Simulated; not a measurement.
# Li3LaSbBi, a composed functional: a self-consistent calculation at fixed positions

Program: an electronic-structure code (development build), plane waves with its own PAW datasets. The cell is a crystal's, with a point defect. It was generated, and needn't be a real material.

## Input

Lengths are in Å, energies in eV and positions fractional. Keys for the starting density, mixing and convergence are left out.

```yaml
crystal:
  lattice:
    - [4.648408, 0.008769, -0.055647]
    - [-2.316609, 3.947243, 0.025546]
    - [-0.08929, -0.004219, 7.489188]
  atoms:
    - { symbol: Li, position: [0.332278, 0.67704, 0.65054] }
    - { symbol: Li, position: [0.663519, 0.335016, 0.357056] }
    - { symbol: Li, position: [0.003512, 0.008547, 0.492856] }
    - { symbol: La, position: [0.007449, 0.000454, 0.993747] }
    - { symbol: Sb, position: [0.334163, 0.664328, 0.260842] }
    - { symbol: Bi, position: [0.672701, 0.355219, 0.75152] }
kpoints:
  mp_grid: { grid: [5, 5, 3], shift: [0.5, 0.0, 0.0] }
magnetization:
  spin_polarized: false
scf:
  occupations: { method: fermi_dirac, width: 0.0166 }
  lower_state_search: "off"
hamiltonian:
  pseudopotentials: { kind: paw }
  xc: { exchange: { pbe: 0.48, slater: 0.52 }, correlation: pbesol }
basis:
  ecutwfc: 420
```

## Result

- Free energy: -25335.4459 eV per cell, -4222.5743 eV per atom (its zero depends on the PAW datasets)
- Energy extrapolated to zero smearing: -25335.4459 eV per cell
- Valence electrons: 50
- k-points at the start of the run: 38
- Spin: not polarised

Electrons near each atom are the smooth valence density's integral over a sphere (radii in Å: Li 1.40, La 1.40, Sb 1.40, Bi 1.40). The spheres may overlap, only waves up to 11 Å⁻¹ are summed, and the values aren't ionic charges.

| Atom | Electrons |
|---|---|
| Li 1 | 2.80 |
| Li 2 | 2.78 |
| Li 3 | 2.53 |
| La 4 | 8.19 |
| Sb 5 | 13.23 |
| Bi 6 | 13.08 |

Long-wave Fourier components of the smooth valence density, as its integral over the cell times exp(-iG·r), in electrons:

| h k l | d, Å | Re | Im |
|---|---|---|---|
| 0 0 1 | 7.488 | 2.37 | 0.09 |
| 1 0 0 | 4.013 | -4.51 | -0.72 |
| 1 -1 0 | 3.999 | -3.75 | -0.08 |
| 0 1 0 | 3.952 | -5.96 | 1.25 |
| 0 0 2 | 3.744 | -13.9 | 2.29 |
| 1 0 -1 | 3.568 | 19.0 | -0.42 |
| 1 -1 -1 | 3.558 | -10.0 | -1.83 |
| 1 0 1 | 3.506 | -9.49 | 1.29 |
| 1 -1 1 | 3.499 | 19.0 | 0.14 |
| 0 1 -1 | 3.496 | -8.58 | -0.20 |
| 0 1 1 | 3.493 | 17.5 | -0.89 |
| 1 0 -2 | 2.767 | 15.2 | 0.92 |
| 1 -1 -2 | 2.761 | 10.4 | -0.81 |
| 0 1 -2 | 2.719 | 11.7 | -1.27 |

This state isn't known to be the ground state.
